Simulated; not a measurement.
# NaRhRb2F6, r2SCAN: a self-consistent calculation at fixed positions

Program: an electronic-structure code (development build), plane waves with its own PAW datasets. The cell is a slab in vacuum. It was generated, and needn't be a real material.

## Input

Lengths are in Å, energies in eV and positions fractional. Keys for the starting density, mixing and convergence are left out.

```yaml
crystal:
  lattice:
    - [6.16784, 0.0, 0.0]
    - [3.641061, -5.577674, 0.0]
    - [0.0, 0.0, 13.770559]
  atoms:
    - { symbol: Na, position: [0.613958, 0.636543, 0.123239] }
    - { symbol: Rh, position: [0.295553, 0.2795, 0.304663] }
    - { symbol: Rb, position: [0.342889, 0.287892, 0.04791] }
    - { symbol: Rb, position: [0.931051, 0.961013, 0.213788] }
    - { symbol: F, position: [0.444284, 0.461578, 0.229942] }
    - { symbol: F, position: [0.272254, 0.800777, 0.043571] }
    - { symbol: F, position: [0.794003, 0.830654, 0.027311] }
    - { symbol: F, position: [0.947945, 0.463923, 0.217948] }
    - { symbol: F, position: [0.802366, 0.281182, 0.034013] }
    - { symbol: F, position: [0.442689, 0.985315, 0.226658] }
kpoints:
  mp_grid: { grid: [4, 3, 1], shift: [0.5, 0.5, 0.0] }
magnetization:
  spin_polarized: false
scf:
  occupations: { method: fermi_dirac, width: 0.0829 }
  lower_state_search: "off"
hamiltonian:
  pseudopotentials: { kind: paw }
  xc: r2scan
basis:
  ecutwfc: 500
```

## Result

- Free energy: -19317.4644 eV per cell, -1931.7464 eV per atom (its zero depends on the PAW datasets)
- Energy extrapolated to zero smearing: -19317.2938 eV per cell
- Valence electrons: 86
- k-points at the start of the run: 6
- Spin: not polarised

Electrons near each atom are the smooth valence density's integral over a sphere (radii in Å: Na 1.40, Rh 1.40, Rb 1.40, F 0.96). The spheres may overlap, only waves up to 11 Å⁻¹ are summed, and the values aren't ionic charges.

| Atom | Electrons |
|---|---|
| Na 1 | 8.46 |
| Rh 2 | 15.82 |
| Rb 3 | 7.45 |
| Rb 4 | 7.44 |
| F 5 | 6.65 |
| F 6 | 6.57 |
| F 7 | 6.56 |
| F 8 | 6.64 |
| F 9 | 6.57 |
| F 10 | 6.68 |

Long-wave Fourier components of the smooth valence density, as its integral over the cell times exp(-iG·r), in electrons:

| h k l | d, Å | Re | Im |
|---|---|---|---|
| 0 0 1 | 13.771 | 34.9 | -57.5 |
| 0 0 2 | 6.885 | -12.9 | -21.2 |
| 1 1 0 | 5.618 | -11.2 | 3.54 |
| 0 1 0 | 5.578 | -5.17 | -9.92 |
| 1 1 1 | 5.202 | 9.27 | 7.81 |
| 1 1 -1 | 5.202 | 3.81 | -16.4 |
| 0 1 1 | 5.170 | -10.4 | 13.9 |
| 0 1 -1 | 5.170 | 10.4 | 2.49 |
| 1 0 0 | 5.165 | -10.6 | -7.36 |
| 1 0 1 | 4.836 | -11.9 | 18.2 |
| 1 0 -1 | 4.836 | 7.38 | 0.71 |
| 0 0 3 | 4.590 | 12.8 | 6.79 |
| 1 1 2 | 4.353 | 2.99 | -11.8 |
| 1 1 -2 | 4.353 | 22.2 | 5.03 |

This state isn't known to be the ground state.
